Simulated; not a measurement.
# Hg2Pb2Cs2Se6, a composed functional: a self-consistent calculation at fixed positions

Program: an electronic-structure code (development build), plane waves with its own PAW datasets. The cell is a known structure type with other elements put in, then strained and with its atoms displaced. It was generated, and needn't be a real material.

## Input

Lengths are in Å, energies in eV and positions fractional. Keys for the starting density, mixing and convergence are left out.

```yaml
crystal:
  lattice:
    - [4.405825, -0.037819, 0.032424]
    - [2.270502, -7.848811, -0.033017]
    - [-0.084043, -0.071398, -11.354762]
  atoms:
    - { symbol: Hg, position: [0.42512, 0.107016, 0.735805] }
    - { symbol: Hg, position: [0.512353, 0.923757, 0.286092] }
    - { symbol: Pb, position: [0.02298, 0.016188, 0.006219] }
    - { symbol: Pb, position: [0.915218, 0.028875, 0.51133] }
    - { symbol: Cs, position: [0.77596, 0.527888, 0.74327] }
    - { symbol: Cs, position: [0.25942, 0.500585, 0.247613] }
    - { symbol: Se, position: [0.377583, 0.255408, 0.923475] }
    - { symbol: Se, position: [0.588243, 0.743474, 0.437245] }
    - { symbol: Se, position: [0.55229, 0.758624, 0.025401] }
    - { symbol: Se, position: [0.391162, 0.219618, 0.578012] }
    - { symbol: Se, position: [0.066566, 0.886097, 0.739078] }
    - { symbol: Se, position: [0.909014, 0.113779, 0.241004] }
kpoints:
  mp_grid: { grid: [4, 3, 2], shift: [0.5, 0.5, 0.5] }
magnetization:
  spin_polarized: false
scf:
  occupations: { method: methfessel_paxton, width: 0.0228 }
  lower_state_search: "off"
hamiltonian:
  pseudopotentials: { kind: paw }
  xc: { exchange: { slater: 0.5, rpw86: 0.5 }, correlation: lda }
basis:
  ecutwfc: 420
```

## Result

- Free energy: -95268.5587 eV per cell, -7939.0466 eV per atom (its zero depends on the PAW datasets)
- Energy extrapolated to zero smearing: -95268.5587 eV per cell
- Valence electrons: 182
- k-points at the start of the run: 12
- Spin: not polarised

Electrons near each atom are the smooth valence density's integral over a sphere (radii in Å: Hg 1.40, Pb 1.40, Cs 1.40, Se 1.40). The spheres may overlap, only waves up to 11 Å⁻¹ are summed, and the values aren't ionic charges.

| Atom | Electrons |
|---|---|
| Hg 1 | 19.27 |
| Hg 2 | 18.82 |
| Pb 3 | 11.92 |
| Pb 4 | 12.03 |
| Cs 5 | 6.69 |
| Cs 6 | 6.68 |
| Se 7 | 15.03 |
| Se 8 | 15.27 |
| Se 9 | 14.91 |
| Se 10 | 16.02 |
| Se 11 | 15.01 |
| Se 12 | 15.01 |

Long-wave Fourier components of the smooth valence density, as its integral over the cell times exp(-iG·r), in electrons:

| h k l | d, Å | Re | Im |
|---|---|---|---|
| 0 0 1 | 11.353 | -5.34 | 6.89 |
| 0 1 0 | 7.829 | 66.0 | -4.73 |
| 0 1 1 | 6.484 | 14.1 | -0.46 |
| 0 1 -1 | 6.407 | -26.4 | -0.71 |
| 0 0 2 | 5.677 | -11.1 | 3.28 |
| 0 1 2 | 4.624 | -23.3 | 3.29 |
| 0 1 -2 | 4.568 | -2.66 | 9.81 |
| 1 1 0 | 4.260 | -16.7 | -5.19 |
| 1 0 0 | 4.221 | -30.6 | -6.77 |
| 1 1 -1 | 4.003 | 26.8 | 3.73 |
| 1 0 -1 | 3.980 | -17.3 | -8.75 |
| 1 1 1 | 3.974 | -13.1 | -13.4 |
| 1 0 1 | 3.934 | 25.5 | -7.43 |
| 0 2 0 | 3.914 | -7.47 | -12.6 |

This state isn't known to be the ground state.
